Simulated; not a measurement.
# C2Al2SrB2Tm, a composed functional: a self-consistent calculation at fixed positions

Program: an electronic-structure code (development build), plane waves with its own PAW datasets. The cell is a stack of two films. It was generated, and needn't be a real material.

## Input

Lengths are in Å, energies in eV and positions fractional. Keys for the starting density, mixing and convergence are left out.

```yaml
crystal:
  lattice:
    - [4.002624, -0.004732, -0.012519]
    - [1.171003, -3.901531, -0.000327]
    - [-0.027914, -0.007521, 8.783479]
  atoms:
    - { symbol: C, position: [0.93586, 0.494499, 0.245721] }
    - { symbol: C, position: [0.277562, 0.818757, 0.116945] }
    - { symbol: Al, position: [0.948252, 0.476311, 0.476357] }
    - { symbol: Al, position: [0.278417, 0.817632, 0.535956] }
    - { symbol: Sr, position: [0.596515, 0.164117, 0.180186] }
    - { symbol: B, position: [0.695496, 0.967409, 0.917821] }
    - { symbol: B, position: [0.689443, 0.96733, 0.748287] }
    - { symbol: Tm, position: [0.176742, 0.470593, 0.8335] }
kpoints:
  mp_grid: { grid: [5, 5, 2], shift: [0.0, 0.0, 0.0] }
magnetization:
  spin_polarized: false
scf:
  occupations: { method: gaussian, width: 0.0165 }
  lower_state_search: standard
hamiltonian:
  pseudopotentials: { kind: paw }
  xc: { exchange: r2scan, correlation: pbe }
basis:
  ecutwfc: 500
```

## Result

- Free energy: -18360.2644 eV per cell, -2295.0331 eV per atom (its zero depends on the PAW datasets)
- Energy extrapolated to zero smearing: -18360.2637 eV per cell
- Valence electrons: 53
- k-points at the start of the run: 26
- Spin: not polarised

Electrons near each atom are the smooth valence density's integral over a sphere (radii in Å: C 1.06, Al 1.40, Sr 1.40, B 1.15, Tm 1.40). The spheres may overlap, only waves up to 11 Å⁻¹ are summed, and the values aren't ionic charges.

| Atom | Electrons |
|---|---|
| C 1 | 3.44 |
| C 2 | 3.25 |
| Al 3 | 2.35 |
| Al 4 | 2.08 |
| Sr 5 | 8.47 |
| B 6 | 2.97 |
| B 7 | 2.91 |
| Tm 8 | 20.85 |

Long-wave Fourier components of the smooth valence density, as its integral over the cell times exp(-iG·r), in electrons:

| h k l | d, Å | Re | Im |
|---|---|---|---|
| 0 0 1 | 8.783 | 15.1 | 8.65 |
| 0 0 2 | 4.392 | -15.0 | 9.34 |
| 0 1 0 | 3.900 | -13.0 | -4.35 |
| 1 0 0 | 3.832 | 4.63 | -11.3 |
| 0 1 1 | 3.567 | -5.22 | -14.5 |
| 0 1 -1 | 3.562 | -3.52 | 10.3 |
| 1 0 -1 | 3.521 | -12.9 | -13.6 |
| 1 0 1 | 3.504 | 13.5 | 1.19 |
| 1 1 0 | 3.241 | -11.6 | 17.8 |
| 1 1 -1 | 3.045 | 6.67 | 17.6 |
| 1 1 1 | 3.036 | -14.4 | 0.11 |
| 0 0 3 | 2.928 | -22.3 | 1.83 |
| 0 1 2 | 2.919 | 8.84 | -10.5 |
| 0 1 -2 | 2.914 | 6.14 | 19.2 |

This state isn't known to be the ground state.
